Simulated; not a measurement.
# AsBO4, PBE: a self-consistent calculation at fixed positions

Program: an electronic-structure code (development build), plane waves with its own PAW datasets. The cell matches entry 1010300 of the Crystallography Open Database, at 1.027 times its volume per atom.

## Input

Lengths are in Å, energies in eV and positions fractional. Keys for the starting density, mixing and convergence are left out.

```yaml
crystal:
  lattice:
    - [0.0, 4.49793, 0.0]
    - [4.49793, 0.0, 0.0]
    - [2.248965, 2.248965, -3.428436]
  atoms:
    - { symbol: As, position: [0.0, 0.0, 0.0] }
    - { symbol: B, position: [0.75, 0.25, 0.5] }
    - { symbol: O, position: [0.4, 0.3, 0.72] }
    - { symbol: O, position: [0.7, 0.12, 0.28] }
    - { symbol: O, position: [0.88, 0.98, 0.72] }
    - { symbol: O, position: [0.02, 0.6, 0.28] }
kpoints:
  mp_grid: { grid: [5, 5, 5], shift: [0.0, 0.0, 0.0] }
magnetization:
  spin_polarized: false
scf:
  occupations: { method: fermi_dirac }
  lower_state_search: "off"
hamiltonian:
  pseudopotentials: { kind: paw }
  xc: pbe
basis:
  ecutwfc: 420
```

## Result

- Free energy: -7281.7029 eV per cell, -1213.6171 eV per atom (its zero depends on the PAW datasets)
- Energy extrapolated to zero smearing: -7281.7029 eV per cell
- Valence electrons: 42
- k-points at the start of the run: 21
- Spin: not polarised

Electrons near each atom are the smooth valence density's integral over a sphere (radii in Å: As 1.40, B 1.15, O 0.95). The spheres may overlap, only waves up to 11 Å⁻¹ are summed, and the values aren't ionic charges.

| Atom | Electrons |
|---|---|
| As 1 | 16.94 |
| B 2 | 4.62 |
| O 3 | 5.91 |
| O 4 | 5.91 |
| O 5 | 5.91 |
| O 6 | 5.91 |

Long-wave Fourier components of the smooth valence density, as its integral over the cell times exp(-iG·r), in electrons:

| h k l | d, Å | Re | Im |
|---|---|---|---|
| 0 1 0 | 3.761 | 14.0 | -6.10 |
| 0 1 1 | 3.761 | 14.0 | 6.10 |
| 1 0 0 | 3.761 | 14.0 | 6.10 |
| 1 0 1 | 3.761 | 14.0 | -6.10 |
| 0 0 1 | 3.428 | 5.57 | 0.00 |
| 1 1 1 | 3.180 | 8.29 | 0.00 |
| 1 -1 0 | 3.180 | 8.29 | 0.00 |
| 1 1 0 | 2.332 | 8.98 | 12.2 |
| 1 1 2 | 2.332 | 8.98 | -12.2 |
| 1 -1 1 | 2.332 | 8.98 | 12.2 |
| 1 -1 -1 | 2.332 | 8.98 | -12.2 |
| 0 2 1 | 2.249 | -1.30 | 0.00 |
| 2 0 1 | 2.249 | -1.30 | 0.00 |
| 0 1 2 | 2.038 | 4.69 | 1.41 |

This state isn't known to be the ground state.
